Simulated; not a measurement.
# S2O4, PBEsol: a self-consistent calculation at fixed positions

Program: an electronic-structure code (development build), plane waves with its own PAW datasets. The cell matches entry 9010972 of the Crystallography Open Database, at 0.993 times its volume per atom.

## Input

Lengths are in Å, energies in eV and positions fractional. Keys for the starting density, mixing and convergence are left out.

```yaml
crystal:
  lattice:
    - [-6.055771, 0.0, 0.0]
    - [0.0, -2.963038, 3.062803]
    - [0.0, 2.963038, 3.062803]
  atoms:
    - { symbol: S, position: [0.0, 0.0, 0.0] }
    - { symbol: S, position: [0.5, 0.5, 0.5] }
    - { symbol: O, position: [0.86, 0.968, 0.268] }
    - { symbol: O, position: [0.14, 0.268, 0.968] }
    - { symbol: O, position: [0.64, 0.468, 0.768] }
    - { symbol: O, position: [0.36, 0.768, 0.468] }
kpoints:
  mp_grid: { grid: [3, 4, 4], shift: [0.5, 0.5, 0.5] }
magnetization:
  spin_polarized: false
scf:
  occupations: { method: gaussian, width: 0.0207 }
  lower_state_search: "off"
hamiltonian:
  pseudopotentials: { kind: paw }
  xc: pbesol
basis:
  ecutwfc: 420
```

## Result

- Free energy: -4009.1671 eV per cell, -668.1945 eV per atom (its zero depends on the PAW datasets)
- Energy extrapolated to zero smearing: -4009.1671 eV per cell
- Valence electrons: 36
- k-points at the start of the run: 12
- Spin: not polarised

Electrons near each atom are the smooth valence density's integral over a sphere (radii in Å: S 1.32, O 0.95). The spheres may overlap, only waves up to 11 Å⁻¹ are summed, and the values aren't ionic charges.

| Atom | Electrons |
|---|---|
| S 1 | 7.94 |
| S 2 | 7.94 |
| O 3 | 5.88 |
| O 4 | 5.88 |
| O 5 | 5.88 |
| O 6 | 5.88 |

Long-wave Fourier components of the smooth valence density, as its integral over the cell times exp(-iG·r), in electrons:

| h k l | d, Å | Re | Im |
|---|---|---|---|
| 1 0 1 | 3.484 | 11.1 | -4.73 |
| 1 0 -1 | 3.484 | 11.1 | 4.73 |
| 1 1 0 | 3.484 | 11.1 | -4.73 |
| 1 -1 0 | 3.484 | 11.1 | 4.73 |
| 0 1 1 | 3.063 | 6.32 | -17.5 |
| 2 0 0 | 3.028 | 1.56 | 0.00 |
| 0 1 -1 | 2.963 | -0.70 | 0.00 |
| 1 1 -1 | 2.662 | -12.0 | 0.00 |
| 1 -1 1 | 2.662 | 12.0 | 0.00 |
| 2 0 1 | 2.468 | 9.00 | -8.19 |
| 2 0 -1 | 2.468 | -9.00 | -8.19 |
| 2 1 0 | 2.468 | -9.00 | 8.19 |
| 2 -1 0 | 2.468 | 9.00 | 8.19 |
| 2 1 1 | 2.153 | 1.85 | 2.54 |

This state isn't known to be the ground state.
